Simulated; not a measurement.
# Zn2Pt2, r2SCAN: a self-consistent calculation at fixed positions

Program: an electronic-structure code (development build), plane waves with its own PAW datasets. The cell is a known structure type with other elements put in, at an estimated volume. It was generated, and needn't be a real material.

## Input

Lengths are in Å, energies in eV and positions fractional. Keys for the starting density, mixing and convergence are left out.

```yaml
crystal:
  lattice:
    - [1.773151, 3.071186, 0.0]
    - [-1.773151, 3.071186, 0.0]
    - [0.0, 0.0, 5.676284]
  atoms:
    - { symbol: Zn, position: [0.33333, 0.33334, 0.0] }
    - { symbol: Zn, position: [0.66666, 0.66667, 0.5] }
    - { symbol: Pt, position: [0.33333, 0.33334, 0.3778] }
    - { symbol: Pt, position: [0.66666, 0.66667, 0.8778] }
kpoints:
  mp_grid: { grid: [6, 6, 3], shift: [0.0, 0.0, 0.0] }
magnetization:
  spin_polarized: false
scf:
  occupations: { method: fermi_dirac }
  lower_state_search: "off"
hamiltonian:
  pseudopotentials: { kind: paw }
  xc: r2scan
basis:
  ecutwfc: 500
```

## Result

- Free energy: -31719.7636 eV per cell, -7929.9409 eV per atom (its zero depends on the PAW datasets)
- Energy extrapolated to zero smearing: -31719.7508 eV per cell
- Valence electrons: 60
- k-points at the start of the run: 14
- Spin: not polarised

Electrons near each atom are the smooth valence density's integral over a sphere (radii in Å: Zn 1.40, Pt 1.40). The spheres may overlap, only waves up to 11 Å⁻¹ are summed, and the values aren't ionic charges.

| Atom | Electrons |
|---|---|
| Zn 1 | 13.06 |
| Zn 2 | 13.06 |
| Pt 3 | 17.67 |
| Pt 4 | 17.67 |

Long-wave Fourier components of the smooth valence density, as its integral over the cell times exp(-iG·r), in electrons:

| h k l | d, Å | Re | Im |
|---|---|---|---|
| 0 1 0 | 3.071 | -19.7 | 0.00 |
| 1 0 0 | 3.071 | -19.7 | 0.00 |
| 1 1 0 | 3.071 | -19.7 | 0.00 |
| 0 0 2 | 2.838 | 17.1 | 20.7 |
| 0 1 1 | 2.701 | -11.8 | -1.51 |
| 0 1 -1 | 2.701 | 11.8 | -1.51 |
| 1 0 1 | 2.701 | -11.8 | -1.51 |
| 1 0 -1 | 2.701 | 11.8 | -1.51 |
| 1 1 1 | 2.701 | 11.8 | 1.51 |
| 1 1 -1 | 2.701 | -11.8 | 1.51 |
| 0 1 2 | 2.084 | -6.82 | -6.94 |
| 0 1 -2 | 2.084 | -6.82 | 6.94 |
| 1 0 2 | 2.084 | -6.82 | -6.94 |
| 1 0 -2 | 2.084 | -6.82 | 6.94 |

This state isn't known to be the ground state.
